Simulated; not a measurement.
# Ca4N4Sb2, PBE: a self-consistent calculation at fixed positions

Program: an electronic-structure code (development build), plane waves with its own PAW datasets. The cell is a known structure type with other elements put in, at an estimated volume. It was generated, and needn't be a real material.

## Input

Lengths are in Å, energies in eV and positions fractional. Keys for the starting density, mixing and convergence are left out.

```yaml
crystal:
  lattice:
    - [7.512043, 0.0, 0.0]
    - [0.0, 7.512043, 0.0]
    - [0.0, 0.0, 3.575089]
  atoms:
    - { symbol: Ca, position: [0.1733, 0.6733, 0.5] }
    - { symbol: Ca, position: [0.3267, 0.1733, 0.5] }
    - { symbol: Ca, position: [0.8267, 0.3267, 0.5] }
    - { symbol: Ca, position: [0.6733, 0.8267, 0.5] }
    - { symbol: "N", position: [0.62284, 0.12284, 0.0] }
    - { symbol: "N", position: [0.87716, 0.62284, 0.0] }
    - { symbol: "N", position: [0.37716, 0.87716, 0.0] }
    - { symbol: "N", position: [0.12284, 0.37716, 0.0] }
    - { symbol: Sb, position: [0.0, 0.0, 0.0] }
    - { symbol: Sb, position: [0.5, 0.5, 0.0] }
kpoints:
  mp_grid: { grid: [3, 3, 5], shift: [0.5, 0.5, 0.0] }
magnetization:
  spin_polarized: false
scf:
  occupations: { method: fermi_dirac }
  lower_state_search: "off"
hamiltonian:
  pseudopotentials: { kind: paw }
  xc: pbe
basis:
  ecutwfc: 420
```

## Result

- Free energy: -21770.6339 eV per cell, -2177.0634 eV per atom (its zero depends on the PAW datasets)
- Energy extrapolated to zero smearing: -21770.5063 eV per cell
- Valence electrons: 90
- k-points at the start of the run: 9
- Spin: not polarised

Electrons near each atom are the smooth valence density's integral over a sphere (radii in Å: Ca 1.40, N 1.02, Sb 1.40). The spheres may overlap, only waves up to 11 Å⁻¹ are summed, and the values aren't ionic charges.

| Atom | Electrons |
|---|---|
| Ca 1 | 8.38 |
| Ca 2 | 8.38 |
| Ca 3 | 8.38 |
| Ca 4 | 8.38 |
| N 5 | 4.39 |
| N 6 | 4.39 |
| N 7 | 4.39 |
| N 8 | 4.39 |
| Sb 9 | 12.98 |
| Sb 10 | 12.98 |

Long-wave Fourier components of the smooth valence density, as its integral over the cell times exp(-iG·r), in electrons:

| h k l | d, Å | Re | Im |
|---|---|---|---|
| 1 1 0 | 5.312 | 8.48 | 0.00 |
| 1 -1 0 | 5.312 | 8.48 | 0.00 |
| 0 2 0 | 3.756 | 6.21 | 0.00 |
| 2 0 0 | 3.756 | 6.21 | 0.00 |
| 0 0 1 | 3.575 | 9.81 | 0.00 |
| 1 2 0 | 3.360 | -7.25 | 0.00 |
| 1 -2 0 | 3.360 | 7.25 | 0.00 |
| 2 1 0 | 3.360 | 7.25 | 0.00 |
| 2 -1 0 | 3.360 | -7.25 | 0.00 |
| 1 1 1 | 2.966 | 15.4 | 0.00 |
| 1 1 -1 | 2.966 | 15.4 | 0.00 |
| 1 -1 1 | 2.966 | 15.4 | 0.00 |
| 1 -1 -1 | 2.966 | 15.4 | 0.00 |
| 2 2 0 | 2.656 | 22.5 | 0.00 |

This state isn't known to be the ground state.
